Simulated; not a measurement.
# Bi2Li2O8, PBE: a self-consistent calculation at fixed positions

Program: an electronic-structure code (development build), plane waves with its own PAW datasets. The cell is a known structure type with other elements put in, then strained and with its atoms displaced. It was generated, and needn't be a real material.

## Input

Lengths are in Å, energies in eV and positions fractional. Keys for the starting density, mixing and convergence are left out.

```yaml
crystal:
  lattice:
    - [3.710328, -0.092353, 0.041857]
    - [2.032389, -7.459647, 0.005682]
    - [-0.060099, -0.011408, -5.381402]
  atoms:
    - { symbol: Bi, position: [0.317594, 0.399919, 0.755673] }
    - { symbol: Bi, position: [0.659568, 0.658007, 0.264072] }
    - { symbol: Li, position: [0.098162, 0.853168, 0.774227] }
    - { symbol: Li, position: [0.99801, 0.135605, 0.263228] }
    - { symbol: O, position: [0.046868, 0.987979, 0.99725] }
    - { symbol: O, position: [0.008583, 0.014802, 0.484533] }
    - { symbol: O, position: [0.6528, 0.773535, 0.730788] }
    - { symbol: O, position: [0.384415, 0.180301, 0.262166] }
    - { symbol: O, position: [0.165187, 0.657169, 0.478548] }
    - { symbol: O, position: [0.797052, 0.322375, 0.98554] }
    - { symbol: O, position: [0.865167, 0.350802, 0.485121] }
    - { symbol: O, position: [0.17795, 0.61678, 0.991807] }
kpoints:
  mp_grid: { grid: [5, 3, 4], shift: [0.0, 0.0, 0.5] }
magnetization:
  spin_polarized: false
scf:
  occupations: { method: fermi_dirac, width: 0.0177 }
  lower_state_search: "off"
hamiltonian:
  pseudopotentials: { kind: paw }
  xc: pbe
basis:
  ecutwfc: 420
```

## Result

- Free energy: -29721.1455 eV per cell, -2476.7621 eV per atom (its zero depends on the PAW datasets)
- Energy extrapolated to zero smearing: -29721.1367 eV per cell
- Valence electrons: 84
- k-points at the start of the run: 30
- Spin: not polarised

Electrons near each atom are the smooth valence density's integral over a sphere (radii in Å: Bi 1.40, Li 1.40, O 0.95). The spheres may overlap, only waves up to 11 Å⁻¹ are summed, and the values aren't ionic charges.

| Atom | Electrons |
|---|---|
| Bi 1 | 12.76 |
| Bi 2 | 12.59 |
| Li 3 | 5.07 |
| Li 4 | 6.82 |
| O 5 | 5.34 |
| O 6 | 5.32 |
| O 7 | 5.33 |
| O 8 | 5.28 |
| O 9 | 5.59 |
| O 10 | 5.49 |
| O 11 | 5.44 |
| O 12 | 5.62 |

Long-wave Fourier components of the smooth valence density, as its integral over the cell times exp(-iG·r), in electrons:

| h k l | d, Å | Re | Im |
|---|---|---|---|
| 0 1 0 | 7.407 | -12.8 | 2.61 |
| 0 0 1 | 5.380 | -1.42 | -0.90 |
| 0 1 1 | 4.363 | 1.71 | -5.71 |
| 0 1 -1 | 4.343 | -2.02 | 3.18 |
| 0 2 0 | 3.703 | -5.78 | -3.14 |
| 1 1 0 | 3.638 | 6.73 | -1.35 |
| 1 0 0 | 3.555 | 7.52 | -2.98 |
| 0 2 1 | 3.058 | -21.8 | 5.56 |
| 0 2 -1 | 3.043 | 25.5 | -1.92 |
| 1 1 -1 | 3.043 | 15.8 | 0.58 |
| 1 2 0 | 3.036 | 7.40 | -8.45 |
| 1 0 -1 | 2.998 | -9.05 | -2.15 |
| 1 1 1 | 2.985 | -10.0 | 4.34 |
| 1 0 1 | 2.935 | 6.45 | -0.84 |

This state isn't known to be the ground state.
